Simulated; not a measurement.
# VF6AgP2, PBE: a self-consistent calculation at fixed positions

Program: an electronic-structure code (development build), plane waves with its own PAW datasets. The cell is a known structure type with other elements put in, at an estimated volume. It was generated, and needn't be a real material.

## Input

Lengths are in Å, energies in eV and positions fractional. Keys for the starting density, mixing and convergence are left out.

```yaml
crystal:
  lattice:
    - [5.311744, 0.0, 0.0]
    - [2.655872, -4.616431, 0.0]
    - [1.69268, 0.0, -5.599371]
  atoms:
    - { symbol: V, position: [0.327, 0.346, 0.0] }
    - { symbol: F, position: [0.3872, 0.6594, 0.7402] }
    - { symbol: F, position: [0.9534, 0.6594, 0.2598] }
    - { symbol: Ag, position: [0.668, 0.664, 0.0] }
    - { symbol: F, position: [0.7231, 0.0476, 0.7484] }
    - { symbol: F, position: [0.2293, 0.0476, 0.2516] }
    - { symbol: P, position: [0.0511, 0.0, 0.8354] }
    - { symbol: P, position: [0.9489, 0.0, 0.1646] }
    - { symbol: F, position: [0.5641, 0.3214, 0.2547] }
    - { symbol: F, position: [0.1145, 0.3214, 0.7453] }
kpoints:
  mp_grid: { grid: [4, 4, 3], shift: [0.0, 0.0, 0.5] }
magnetization:
  spin_polarized: false
scf:
  occupations: { method: fermi_dirac }
  lower_state_search: "off"
hamiltonian:
  pseudopotentials: { kind: paw }
  xc: pbe
basis:
  ecutwfc: 420
```

## Result

- Free energy: -16855.5512 eV per cell, -1685.5551 eV per atom (its zero depends on the PAW datasets)
- Energy extrapolated to zero smearing: -16855.3933 eV per cell
- Valence electrons: 84
- k-points at the start of the run: 17
- Spin: not polarised

Electrons near each atom are the smooth valence density's integral over a sphere (radii in Å: V 1.40, F 0.96, Ag 1.40, P 1.39). The spheres may overlap, only waves up to 11 Å⁻¹ are summed, and the values aren't ionic charges.

| Atom | Electrons |
|---|---|
| V 1 | 11.93 |
| F 2 | 6.72 |
| F 3 | 6.72 |
| Ag 4 | 17.96 |
| F 5 | 6.71 |
| F 6 | 6.71 |
| P 7 | 5.85 |
| P 8 | 5.85 |
| F 9 | 6.70 |
| F 10 | 6.70 |

Long-wave Fourier components of the smooth valence density, as its integral over the cell times exp(-iG·r), in electrons:

| h k l | d, Å | Re | Im |
|---|---|---|---|
| 0 0 1 | 5.599 | 30.0 | 0.00 |
| 0 1 0 | 4.616 | -8.02 | 0.54 |
| 1 0 0 | 4.454 | -6.77 | 0.55 |
| 1 1 0 | 4.454 | -6.77 | -0.55 |
| 1 0 1 | 4.017 | -7.70 | 2.52 |
| 1 1 1 | 4.017 | -7.70 | -2.52 |
| 0 1 1 | 3.562 | -9.50 | 4.31 |
| 0 1 -1 | 3.562 | -9.50 | 4.31 |
| 1 0 -1 | 3.121 | -9.41 | 5.83 |
| 1 1 -1 | 3.121 | -9.41 | -5.83 |
| 0 0 2 | 2.800 | -11.9 | 0.00 |
| 1 0 2 | 2.698 | -10.1 | 7.18 |
| 1 1 2 | 2.698 | -10.1 | -7.18 |
| 1 -1 0 | 2.633 | 20.6 | 0.50 |

This state isn't known to be the ground state.
